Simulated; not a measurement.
# Li2IrHo, r2SCAN: a self-consistent calculation at fixed positions

Program: an electronic-structure code (development build), plane waves with its own PAW datasets. The cell is a known structure type with other elements put in, then strained and with its atoms displaced. It was generated, and needn't be a real material.

## Input

Lengths are in Å, energies in eV and positions fractional. Keys for the starting density, mixing and convergence are left out.

```yaml
crystal:
  lattice:
    - [0.003228, 3.281944, 3.293526]
    - [3.27032, 0.012326, 3.284428]
    - [3.285674, 3.288201, -0.003028]
  atoms:
    - { symbol: Li, position: [0.319015, 0.181895, 0.265226] }
    - { symbol: Li, position: [0.521251, 0.465996, 0.5049] }
    - { symbol: Ir, position: [0.703698, 0.711998, 0.813356] }
    - { symbol: Ho, position: [0.020544, 0.983158, 0.032166] }
kpoints:
  mp_grid: { grid: [5, 5, 5], shift: [0.0, 0.5, 0.5] }
magnetization:
  spin_polarized: false
scf:
  occupations: { method: cold, width: 0.0362 }
hamiltonian:
  pseudopotentials: { kind: paw }
  xc: r2scan
basis:
  ecutwfc: 500
```

## Result

- Free energy: -23687.3899 eV per cell, -5921.8475 eV per atom (its zero depends on the PAW datasets)
- Energy extrapolated to zero smearing: -23687.3887 eV per cell
- Valence electrons: 44
- k-points at the start of the run: 63
- Spin: not polarised

Electrons near each atom are the smooth valence density's integral over a sphere (radii in Å: Li 1.40, Ir 1.40, Ho 1.40). The spheres may overlap, only waves up to 11 Å⁻¹ are summed, and the values aren't ionic charges.

| Atom | Electrons |
|---|---|
| Li 1 | 2.78 |
| Li 2 | 2.85 |
| Ir 3 | 16.01 |
| Ho 4 | 19.09 |

Long-wave Fourier components of the smooth valence density, as its integral over the cell times exp(-iG·r), in electrons:

| h k l | d, Å | Re | Im |
|---|---|---|---|
| 0 0 1 | 3.799 | 17.6 | 6.07 |
| 1 1 1 | 3.795 | 14.8 | -13.5 |
| 1 0 0 | 3.789 | 8.84 | 8.09 |
| 0 1 0 | 3.775 | 11.3 | 11.1 |
| 1 1 0 | 3.291 | 5.01 | -5.72 |
| 1 0 1 | 3.279 | 3.02 | -2.86 |
| 0 1 1 | 3.276 | 3.64 | 0.11 |
| 1 0 -1 | 2.326 | 19.7 | 4.74 |
| 2 1 1 | 2.325 | 19.9 | -1.77 |
| 1 1 2 | 2.324 | 20.2 | -6.79 |
| 0 1 -1 | 2.320 | 19.3 | 8.84 |
| 1 2 1 | 2.317 | 20.7 | 2.22 |
| 1 -1 0 | 2.311 | 20.3 | -3.89 |
| 1 1 -1 | 1.985 | 3.36 | 3.33 |

This state isn't known to be the ground state.
